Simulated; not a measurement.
# H2Ge2La2, PBE: a self-consistent calculation at fixed positions

Program: an electronic-structure code (development build), plane waves with its own PAW datasets. The cell is a known structure type with other elements put in, then strained and with its atoms displaced. It was generated, and needn't be a real material.

## Input

Lengths are in Å, energies in eV and positions fractional. Keys for the starting density, mixing and convergence are left out.

```yaml
crystal:
  lattice:
    - [0.004511, 3.78786, 0.001095]
    - [3.895746, 0.004511, -0.005137]
    - [1.95989, 1.894104, -7.478055]
  atoms:
    - { symbol: H, position: [0.504471, 0.969292, 0.972476] }
    - { symbol: H, position: [0.022356, 0.559791, 0.992773] }
    - { symbol: Ge, position: [0.106242, 0.114451, 0.731705] }
    - { symbol: Ge, position: [0.971695, 0.831577, 0.272881] }
    - { symbol: La, position: [0.367912, 0.287519, 0.338561] }
    - { symbol: La, position: [0.631867, 0.706923, 0.625445] }
kpoints:
  mp_grid: { grid: [5, 5, 3], shift: [0.0, 0.0, 0.0] }
magnetization:
  spin_polarized: false
scf:
  occupations: { method: fermi_dirac }
  lower_state_search: "off"
hamiltonian:
  pseudopotentials: { kind: paw }
  xc: pbe
basis:
  ecutwfc: 420
```

## Result

- Free energy: -21117.6967 eV per cell, -3519.6161 eV per atom (its zero depends on the PAW datasets)
- Energy extrapolated to zero smearing: -21117.6396 eV per cell
- Valence electrons: 52
- k-points at the start of the run: 38
- Spin: not polarised

Electrons near each atom are the smooth valence density's integral over a sphere (radii in Å: H 0.66, Ge 1.40, La 1.40). The spheres may overlap, only waves up to 11 Å⁻¹ are summed, and the values aren't ionic charges.

| Atom | Electrons |
|---|---|
| H 1 | 0.46 |
| H 2 | 0.47 |
| Ge 3 | 13.04 |
| Ge 4 | 13.28 |
| La 5 | 8.60 |
| La 6 | 8.56 |

Long-wave Fourier components of the smooth valence density, as its integral over the cell times exp(-iG·r), in electrons:

| h k l | d, Å | Re | Im |
|---|---|---|---|
| 0 0 1 | 7.476 | -12.8 | -1.05 |
| 0 1 1 | 3.772 | 8.07 | 1.91 |
| 0 1 0 | 3.768 | 10.8 | 2.74 |
| 0 0 2 | 3.738 | -21.9 | 0.42 |
| 1 0 0 | 3.672 | 11.8 | -4.88 |
| 1 0 1 | 3.671 | 4.29 | -2.01 |
| 0 1 2 | 3.073 | -7.71 | 0.28 |
| 0 1 -1 | 3.065 | -8.83 | -3.54 |
| 1 0 -1 | 3.017 | -1.91 | 1.50 |
| 1 0 2 | 3.015 | -11.5 | 6.58 |
| 1 1 1 | 2.719 | 22.1 | -0.62 |
| 1 -1 0 | 2.713 | 19.4 | -6.70 |
| 1 1 2 | 2.556 | -13.6 | -0.10 |
| 1 1 0 | 2.554 | 0.22 | -0.20 |

This state isn't known to be the ground state.
